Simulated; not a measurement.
# Fe2Li2P2Lu2Zn2, PBE: a self-consistent calculation at fixed positions

Program: an electronic-structure code (development build), plane waves with its own PAW datasets. The cell is a stack of two films. It was generated, and needn't be a real material.

## Input

Lengths are in Å, energies in eV and positions fractional. Keys for the starting density, mixing and convergence are left out.

```yaml
crystal:
  lattice:
    - [3.5372, 0.043201, 0.028145]
    - [0.043201, 3.494294, -0.022548]
    - [0.109017, -0.087335, 13.463004]
  atoms:
    - { symbol: Fe, position: [0.36359, 0.491535, 0.218399] }
    - { symbol: Fe, position: [0.906879, 0.970417, 0.229207] }
    - { symbol: Li, position: [0.846742, 0.488399, 0.125987] }
    - { symbol: Li, position: [0.375811, 0.040727, 0.33513] }
    - { symbol: P, position: [0.889845, 0.462088, 0.331958] }
    - { symbol: P, position: [0.365587, 0.006948, 0.123648] }
    - { symbol: Lu, position: [0.831636, 0.295659, 0.665871] }
    - { symbol: Lu, position: [0.844166, 0.316548, 0.926605] }
    - { symbol: Zn, position: [0.383554, 0.829686, 0.563286] }
    - { symbol: Zn, position: [0.279475, 0.74969, 0.808454] }
kpoints:
  mp_grid: { grid: [5, 5, 2], shift: [0.5, 0.5, 0.0] }
magnetization:
  spin_polarized: false
scf:
  occupations: { method: fermi_dirac }
  lower_state_search: "off"
hamiltonian:
  pseudopotentials: { kind: paw }
  xc: pbe
basis:
  ecutwfc: 420
```

## Result

- Free energy: -46985.2287 eV per cell, -4698.5229 eV per atom (its zero depends on the PAW datasets)
- Energy extrapolated to zero smearing: -46985.0836 eV per cell
- Valence electrons: 122
- k-points at the start of the run: 26
- Spin: not polarised

Electrons near each atom are the smooth valence density's integral over a sphere (radii in Å: Fe 1.40, Li 1.40, P 1.39, Lu 1.40, Zn 1.40). The spheres may overlap, only waves up to 11 Å⁻¹ are summed, and the values aren't ionic charges.

| Atom | Electrons |
|---|---|
| Fe 1 | 16.83 |
| Fe 2 | 16.79 |
| Li 3 | 4.09 |
| Li 4 | 3.71 |
| P 5 | 4.96 |
| P 6 | 5.23 |
| Lu 7 | 22.89 |
| Lu 8 | 22.83 |
| Zn 9 | 11.18 |
| Zn 10 | 11.32 |

Long-wave Fourier components of the smooth valence density, as its integral over the cell times exp(-iG·r), in electrons:

| h k l | d, Å | Re | Im |
|---|---|---|---|
| 0 0 1 | 13.461 | 9.67 | 4.42 |
| 0 0 2 | 6.730 | -29.5 | -12.7 |
| 0 0 3 | 4.487 | 0.34 | 45.4 |
| 1 0 0 | 3.536 | 13.3 | 14.0 |
| 0 1 0 | 3.493 | -8.62 | -17.4 |
| 1 0 1 | 3.434 | -2.86 | 12.7 |
| 1 0 -1 | 3.406 | 21.8 | 0.96 |
| 0 1 -1 | 3.392 | -20.1 | -3.56 |
| 0 1 1 | 3.370 | 3.04 | -15.5 |
| 0 0 4 | 3.365 | -1.02 | 26.5 |
| 1 0 2 | 3.151 | -2.47 | 10.1 |
| 0 1 -2 | 3.117 | 2.23 | -0.79 |
| 1 0 -2 | 3.110 | -5.98 | 0.86 |
| 0 1 2 | 3.084 | -0.48 | -6.22 |

This state isn't known to be the ground state.
